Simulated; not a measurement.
# Al3Tm2Si2, PBE: a self-consistent calculation at fixed positions

Program: an electronic-structure code (development build), plane waves with its own PAW datasets. The cell matches entry 1535332 of the Crystallography Open Database, at 0.986 times its volume per atom.

## Input

Lengths are in Å, energies in eV and positions fractional. Keys for the starting density, mixing and convergence are left out.

```yaml
crystal:
  lattice:
    - [4.98053041, 1.98695766, 0.0]
    - [4.98053041, -1.98695766, 0.0]
    - [1.17923738, 0.0, -6.38875656]
  atoms:
    - { symbol: Al, position: [0.0, 0.0, 0.0], spin: 0.0 }
    - { symbol: Tm, position: [0.61933, 0.61933, 0.67687], spin: 2.0 }
    - { symbol: Tm, position: [0.38067, 0.38067, 0.32313], spin: 2.0 }
    - { symbol: Al, position: [0.3051, 0.3051, 0.8669], spin: 0.0 }
    - { symbol: Al, position: [0.6949, 0.6949, 0.1331], spin: 0.0 }
    - { symbol: Si, position: [0.0943, 0.0943, 0.3613], spin: 0.0 }
    - { symbol: Si, position: [0.9057, 0.9057, 0.6387], spin: 0.0 }
kpoints:
  mp_grid: { grid: [5, 5, 3], shift: [0.0, 0.0, 0.5] }
magnetization:
  spin_polarized: true
scf:
  occupations: { method: cold, width: 0.0752 }
hamiltonian:
  pseudopotentials: { kind: paw }
  xc: pbe
basis:
  ecutwfc: 420
```

## Result

- Free energy: -28710.2875 eV per cell, -4101.4696 eV per atom (its zero depends on the PAW datasets)
- Energy extrapolated to zero smearing: -28710.2861 eV per cell
- Valence electrons: 63
- k-points at the start of the run: 24
- Spin: collinear
- Total spin moment of the cell: about 2.8 μB

Electrons near each atom are the smooth valence density's integral over a sphere (radii in Å: Al 1.40, Tm 1.40, Si 1.40). The spheres may overlap, only waves up to 11 Å⁻¹ are summed, and the values aren't ionic charges. The spin moments are the program's own, from other spheres that don't overlap.

| Atom | Electrons | Spin moment, μB |
|---|---|---|
| Al 1 | 2.11 | -0.01 |
| Tm 2 | 21.01 | 1.42 |
| Tm 3 | 21.01 | 1.42 |
| Al 4 | 2.19 | -0.01 |
| Al 5 | 2.19 | -0.01 |
| Si 6 | 3.59 | -0.01 |
| Si 7 | 3.59 | -0.01 |

Long-wave Fourier components of the smooth valence density, as its integral over the cell times exp(-iG·r), in electrons:

| h k l | d, Å | Re | Im |
|---|---|---|---|
| 0 0 1 | 6.389 | -17.4 | 0.00 |
| 1 1 0 | 4.898 | 3.77 | 0.00 |
| 1 1 1 | 4.280 | 26.7 | 0.00 |
| 0 1 0 | 3.682 | -22.4 | 0.00 |
| 1 0 0 | 3.682 | -22.4 | 0.00 |
| 1 1 -1 | 3.585 | -29.6 | 0.00 |
| 0 1 1 | 3.289 | -10.8 | 0.00 |
| 1 0 1 | 3.289 | -10.8 | 0.00 |
| 0 0 2 | 3.194 | -19.7 | 0.00 |
| 0 1 -1 | 3.100 | 29.2 | 0.00 |
| 1 0 -1 | 3.100 | 29.2 | 0.00 |
| 1 1 2 | 2.930 | -24.2 | 0.00 |
| 1 2 0 | 2.523 | 17.7 | 0.00 |
| 2 1 0 | 2.523 | 17.7 | 0.00 |

A later search on this cell and these settings reached a state 1.1 meV per atom lower, so the state above isn't the ground state. An open f shell has many self-consistent states, and a run often ends in a higher one.
